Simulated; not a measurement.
# Cd2In4, r2SCAN: a self-consistent calculation at fixed positions

Program: an electronic-structure code (development build), plane waves with its own PAW datasets. The cell is a known structure type with other elements put in, then strained and with its atoms displaced. It was generated, and needn't be a real material.

## Input

Lengths are in Å, energies in eV and positions fractional. Keys for the starting density, mixing and convergence are left out.

```yaml
crystal:
  lattice:
    - [-0.042597, 0.064803, 5.592871]
    - [3.414011, -3.460473, 2.730614]
    - [3.507955, 3.51182, -2.782826]
  atoms:
    - { symbol: Cd, position: [0.195998, 0.044585, 0.96062] }
    - { symbol: Cd, position: [0.765277, 0.976555, 0.995877] }
    - { symbol: In, position: [0.691075, 0.445086, 0.804622] }
    - { symbol: In, position: [0.141372, 0.239179, 0.521459] }
    - { symbol: In, position: [0.374407, 0.470514, 0.207774] }
    - { symbol: In, position: [0.877422, 0.794526, 0.508306] }
kpoints:
  mp_grid: { grid: [4, 4, 4], shift: [0.0, 0.0, 0.0] }
magnetization:
  spin_polarized: false
scf:
  occupations: { method: tetrahedron }
  lower_state_search: "off"
hamiltonian:
  pseudopotentials: { kind: paw }
  xc: r2scan
basis:
  ecutwfc: 500
```

## Result

- Free energy: -38982.2237 eV per cell, -6497.0373 eV per atom (its zero depends on the PAW datasets)
- Valence electrons: 92
- k-points at the start of the run: 36
- Spin: not polarised

Electrons near each atom are the smooth valence density's integral over a sphere (radii in Å: Cd 1.40, In 1.40). The spheres may overlap, only waves up to 11 Å⁻¹ are summed, and the values aren't ionic charges.

| Atom | Electrons |
|---|---|
| Cd 1 | 19.01 |
| Cd 2 | 18.89 |
| In 3 | 11.57 |
| In 4 | 11.50 |
| In 5 | 11.46 |
| In 6 | 11.48 |

Long-wave Fourier components of the smooth valence density, as its integral over the cell times exp(-iG·r), in electrons:

| h k l | d, Å | Re | Im |
|---|---|---|---|
| 0 0 1 | 4.971 | 19.1 | 6.30 |
| 0 1 0 | 4.897 | 16.7 | -7.95 |
| 1 0 0 | 4.427 | 9.78 | 2.26 |
| 1 0 -1 | 4.382 | 2.00 | -2.57 |
| 1 1 -1 | 4.329 | -3.38 | -1.60 |
| 1 1 0 | 4.317 | 0.28 | 2.64 |
| 0 1 -1 | 3.518 | 17.7 | -7.56 |
| 0 1 1 | 3.460 | 23.3 | 1.65 |
| 2 1 -1 | 2.796 | 2.61 | -4.39 |
| 1 0 1 | 2.764 | -14.0 | 6.77 |
| 1 -1 0 | 2.755 | 28.1 | -0.46 |
| 1 1 -2 | 2.732 | -25.9 | -0.80 |
| 1 0 -2 | 2.731 | 22.7 | -0.33 |
| 1 -1 -1 | 2.730 | -12.0 | 2.89 |

This state isn't known to be the ground state.
